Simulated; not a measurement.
# BaP2Zn2, HSE06: a self-consistent calculation at fixed positions

Program: an electronic-structure code (development build), plane waves with its own PAW datasets. The cell matches entry 7221353 of the Crystallography Open Database, at 1.013 times its volume per atom.

## Input

Lengths are in Å, energies in eV and positions fractional. Keys for the starting density, mixing and convergence are left out.

```yaml
crystal:
  lattice:
    - [0.0, 4.036014, 0.0]
    - [4.036014, 0.0, 0.0]
    - [2.018007, 2.018007, -6.642]
  atoms:
    - { symbol: Ba, position: [0.0, 0.0, 0.0] }
    - { symbol: P, position: [0.3607, 0.3607, 0.2786] }
    - { symbol: P, position: [0.6393, 0.6393, 0.7214] }
    - { symbol: Zn, position: [0.75, 0.25, 0.5] }
    - { symbol: Zn, position: [0.25, 0.75, 0.5] }
kpoints:
  mp_grid: { grid: [3, 3, 2], shift: [0, 0, 0] }
magnetization:
  spin_polarized: false
scf:
  occupations: { method: cold, width: 0.0344 }
hamiltonian:
  pseudopotentials: { kind: paw }
  xc: hse06
basis:
  ecutwfc: 420
```

## Result

The hybrid ran on the mesh above. Its free energy and density were then corrected to a 5×5×3 mesh, by adding the change that a PBE run showed between the two meshes.

- Free energy: -14108.3629 eV per cell, -2821.6726 eV per atom (its zero depends on the PAW datasets)
- Valence electrons: 44
- k-points at the start of the run: 8
- Spin: not polarised

Electrons near each atom are the smooth valence density's integral over a sphere (radii in Å: Ba 1.40, P 1.39, Zn 1.40). The spheres may overlap, only waves up to 11 Å⁻¹ are summed, and the values aren't ionic charges.

| Atom | Electrons |
|---|---|
| Ba 1 | 7.30 |
| P 2 | 4.62 |
| P 3 | 4.62 |
| Zn 4 | 11.30 |
| Zn 5 | 11.30 |

Long-wave Fourier components of the smooth valence density, as its integral over the cell times exp(-iG·r), in electrons:

| h k l | d, Å | Re | Im |
|---|---|---|---|
| 0 0 1 | 6.642 | -15.8 | 0.00 |
| 0 1 0 | 3.862 | 1.26 | 0.00 |
| 0 1 1 | 3.862 | 1.26 | 0.00 |
| 1 0 0 | 3.862 | 1.26 | 0.00 |
| 1 0 1 | 3.862 | 1.26 | 0.00 |
| 0 0 2 | 3.321 | 17.5 | 0.00 |
| 0 1 2 | 2.983 | 6.49 | 0.00 |
| 0 1 -1 | 2.983 | 6.49 | 0.00 |
| 1 0 2 | 2.983 | 6.49 | 0.00 |
| 1 0 -1 | 2.983 | 6.49 | 0.00 |
| 1 1 1 | 2.854 | -10.0 | 0.00 |
| 1 -1 0 | 2.854 | -10.0 | 0.00 |
| 1 1 0 | 2.622 | 17.8 | 0.00 |
| 1 1 2 | 2.622 | 17.8 | 0.00 |

This state isn't known to be the ground state.
